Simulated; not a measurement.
# Tb2Cu2Sb4, PBE +U: a self-consistent calculation at fixed positions

Program: an electronic-structure code (development build), plane waves with its own PAW datasets. The cell is strained, with displaced atoms. It was generated, and needn't be a real material.

## Input

Lengths are in Å, energies in eV and positions fractional. Keys for the starting density, mixing and convergence are left out.

```yaml
crystal:
  lattice:
    - [4.219936, -0.013691, -0.034714]
    - [-0.013691, 4.161817, 0.006557]
    - [-0.080646, 0.015233, 9.663625]
  atoms:
    - { symbol: Tb, position: [0.237292, 0.273471, 0.709094], spin: 6.0 }
    - { symbol: Tb, position: [0.715828, 0.707463, 0.256527], spin: -6.0 }
    - { symbol: Cu, position: [0.793242, 0.216877, 0.999313], spin: 1.0 }
    - { symbol: Cu, position: [0.296879, 0.711824, 0.015019], spin: -1.0 }
    - { symbol: Sb, position: [0.747699, 0.293004, 0.500239] }
    - { symbol: Sb, position: [0.294866, 0.805991, 0.480267] }
    - { symbol: Sb, position: [0.213664, 0.266892, 0.188063] }
    - { symbol: Sb, position: [0.758903, 0.718166, 0.890963] }
kpoints:
  mp_grid: { grid: [4, 4, 2], shift: [0.0, 0.5, 0.0] }
magnetization:
  spin_polarized: true
scf:
  occupations: { method: fermi_dirac }
hamiltonian:
  pseudopotentials: { kind: paw }
  xc: pbe
  hubbard:
    projectors: all-electron-ortho-atomic
    sites:
      - { species: Cu, l: d, u_eff: 5.42 }
      - { species: Tb, l: f, u_eff: 4.44 }
basis:
  ecutwfc: 420
```

## Result

- Free energy: -59075.9444 eV per cell, -7384.4930 eV per atom (its zero depends on the PAW datasets)
- Energy extrapolated to zero smearing: -59075.9010 eV per cell
- Valence electrons: 136
- k-points at the start of the run: 16
- Spin: collinear
- Total spin moment of the cell: about 0.1 μB

Electrons near each atom are the smooth valence density's integral over a sphere (radii in Å: Tb 1.40, Cu 1.40, Sb 1.40). The spheres may overlap, only waves up to 11 Å⁻¹ are summed, and the values aren't ionic charges. The spin moments are the program's own, from other spheres that don't overlap.

| Atom | Electrons | Spin moment, μB |
|---|---|---|
| Tb 1 | 16.77 | 6.05 |
| Tb 2 | 16.95 | -6.01 |
| Cu 3 | 18.98 | 0.00 |
| Cu 4 | 18.91 | 0.00 |
| Sb 5 | 13.37 | 0.00 |
| Sb 6 | 13.35 | 0.00 |
| Sb 7 | 13.38 | 0.02 |
| Sb 8 | 13.52 | -0.01 |

Long-wave Fourier components of the smooth valence density, as its integral over the cell times exp(-iG·r), in electrons:

| h k l | d, Å | Re | Im |
|---|---|---|---|
| 0 0 1 | 9.663 | 19.7 | -8.11 |
| 0 0 2 | 4.831 | 22.7 | -3.06 |
| 1 0 0 | 4.219 | -2.40 | 0.61 |
| 0 1 0 | 4.162 | -8.92 | -0.85 |
| 1 0 -1 | 3.890 | -3.22 | 3.96 |
| 1 0 1 | 3.844 | 11.1 | 9.82 |
| 0 1 1 | 3.827 | 9.72 | 8.39 |
| 0 1 -1 | 3.818 | -15.0 | 5.76 |
| 0 0 3 | 3.221 | 8.35 | 8.18 |
| 1 0 -2 | 3.204 | 20.5 | 9.46 |
| 0 1 2 | 3.158 | -16.2 | 7.16 |
| 1 0 2 | 3.152 | -25.4 | 6.45 |
| 0 1 -2 | 3.148 | 26.7 | 5.30 |
| 1 -1 0 | 2.973 | -3.43 | 13.7 |

This state isn't known to be the ground state. An open f shell has many self-consistent states, and a run often ends in a higher one.
